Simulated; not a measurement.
# ScGe2, PBE: a self-consistent calculation at fixed positions

Program: an electronic-structure code (development build), plane waves with its own PAW datasets. The cell is a known structure type with other elements put in, at an estimated volume. It was generated, and needn't be a real material.

## Input

Lengths are in Å, energies in eV and positions fractional. Keys for the starting density, mixing and convergence are left out.

```yaml
crystal:
  lattice:
    - [1.894776, 3.281845, 0.0]
    - [-1.894776, 3.281845, 0.0]
    - [0.0, 0.0, 4.006985]
  atoms:
    - { symbol: Sc, position: [0.0, 0.0, 0.0] }
    - { symbol: Ge, position: [0.3333, 0.3334, 0.5] }
    - { symbol: Ge, position: [0.6666, 0.6667, 0.5] }
kpoints:
  mp_grid: { grid: [6, 6, 5], shift: [0.0, 0.0, 0.5] }
magnetization:
  spin_polarized: false
scf:
  occupations: { method: fermi_dirac }
  lower_state_search: "off"
hamiltonian:
  pseudopotentials: { kind: paw }
  xc: pbe
basis:
  ecutwfc: 420
```

## Result

- Free energy: -10725.0635 eV per cell, -3575.0212 eV per atom (its zero depends on the PAW datasets)
- Energy extrapolated to zero smearing: -10725.0440 eV per cell
- Valence electrons: 39
- k-points at the start of the run: 39
- Spin: not polarised

Electrons near each atom are the smooth valence density's integral over a sphere (radii in Å: Sc 1.40, Ge 1.40). The spheres may overlap, only waves up to 11 Å⁻¹ are summed, and the values aren't ionic charges.

| Atom | Electrons |
|---|---|
| Sc 1 | 9.61 |
| Ge 2 | 13.76 |
| Ge 3 | 13.76 |

Long-wave Fourier components of the smooth valence density, as its integral over the cell times exp(-iG·r), in electrons:

| h k l | d, Å | Re | Im |
|---|---|---|---|
| 0 0 1 | 4.007 | -14.5 | 0.00 |
| 0 1 0 | 3.282 | -3.39 | 0.00 |
| 1 0 0 | 3.282 | -3.39 | 0.00 |
| 1 1 0 | 3.282 | -3.39 | 0.00 |
| 0 1 1 | 2.539 | 14.1 | 0.00 |
| 0 1 -1 | 2.539 | 14.1 | 0.00 |
| 1 0 1 | 2.539 | 14.1 | 0.00 |
| 1 0 -1 | 2.539 | 14.1 | 0.00 |
| 1 1 1 | 2.539 | 14.1 | 0.00 |
| 1 1 -1 | 2.539 | 14.1 | 0.00 |
| 0 0 2 | 2.003 | 18.7 | 0.00 |
| 1 -1 0 | 1.895 | 17.7 | 0.01 |
| 1 2 0 | 1.895 | 17.7 | 0.00 |
| 2 1 0 | 1.895 | 17.7 | 0.00 |

This state isn't known to be the ground state.
